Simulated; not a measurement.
# La2Zn8, a composed functional: a self-consistent calculation at fixed positions

Program: an electronic-structure code (development build), plane waves with its own PAW datasets. The cell is a known structure type with other elements put in, at an estimated volume, with no exact symmetry. It was generated, and needn't be a real material.

## Input

Lengths are in Å, energies in eV and positions fractional. Keys for the starting density, mixing and convergence are left out.

```yaml
crystal:
  lattice:
    - [3.31957804, 5.11581822, 0.04168551]
    - [3.4062936, -5.16913204, -0.09070284]
    - [0.04733239, -0.078595, -6.16357954]
  atoms:
    - { symbol: La, position: [0.725638, 0.278234, 0.730025] }
    - { symbol: La, position: [0.256735, 0.728162, 0.261929] }
    - { symbol: Zn, position: [0.155858, 0.847203, 0.739968] }
    - { symbol: Zn, position: [0.843768, 0.14995, 0.23881] }
    - { symbol: Zn, position: [0.398942, 0.614821, 0.753455] }
    - { symbol: Zn, position: [0.609734, 0.386069, 0.247718] }
    - { symbol: Zn, position: [0.219558, 0.209038, 0.003868] }
    - { symbol: Zn, position: [0.786668, 0.786533, 0.50003] }
    - { symbol: Zn, position: [0.780602, 0.799697, 0.983214] }
    - { symbol: Zn, position: [0.205575, 0.204346, 0.491891] }
kpoints:
  mp_grid: { grid: [3, 3, 3], shift: [0.5, 0.5, 0.5] }
magnetization:
  spin_polarized: false
scf:
  occupations: { method: gaussian, width: 0.0209 }
  lower_state_search: "off"
hamiltonian:
  pseudopotentials: { kind: paw }
  xc:
    exchange: { pbe: { weight: 1.0, kappa: 1.222, mu: 0.1985 } }
    correlation: pbesol
basis:
  ecutwfc: 420
```

## Result

- Free energy: -39041.0992 eV per cell, -3904.1099 eV per atom (its zero depends on the PAW datasets)
- Energy extrapolated to zero smearing: -39041.0986 eV per cell
- Valence electrons: 118
- k-points at the start of the run: 14
- Spin: not polarised

Electrons near each atom are the smooth valence density's integral over a sphere (radii in Å: La 1.40, Zn 1.40). The spheres may overlap, only waves up to 11 Å⁻¹ are summed, and the values aren't ionic charges.

| Atom | Electrons |
|---|---|
| La 1 | 8.11 |
| La 2 | 8.11 |
| Zn 3 | 11.38 |
| Zn 4 | 11.38 |
| Zn 5 | 11.24 |
| Zn 6 | 11.22 |
| Zn 7 | 11.18 |
| Zn 8 | 11.23 |
| Zn 9 | 11.19 |
| Zn 10 | 11.21 |

Long-wave Fourier components of the smooth valence density, as its integral over the cell times exp(-iG·r), in electrons:

| h k l | d, Å | Re | Im |
|---|---|---|---|
| 0 0 1 | 6.162 | -1.26 | 0.29 |
| 0 1 0 | 5.670 | 5.32 | 0.20 |
| 1 0 0 | 5.587 | 2.97 | 0.52 |
| 1 -1 0 | 5.141 | 23.9 | -0.66 |
| 0 1 1 | 4.228 | -18.0 | -1.31 |
| 1 0 -1 | 4.142 | -15.8 | 1.53 |
| 1 0 1 | 4.135 | 13.2 | -0.40 |
| 0 1 -1 | 4.118 | 19.0 | -0.85 |
| 1 -1 -1 | 3.998 | -0.89 | 1.19 |
| 1 -1 1 | 3.899 | 2.90 | 2.88 |
| 1 1 0 | 3.362 | 13.6 | -0.41 |
| 0 0 2 | 3.081 | -7.98 | -0.30 |
| 1 -2 0 | 3.074 | 6.04 | 0.60 |
| 2 -1 0 | 3.034 | -0.21 | 0.20 |

This state isn't known to be the ground state.
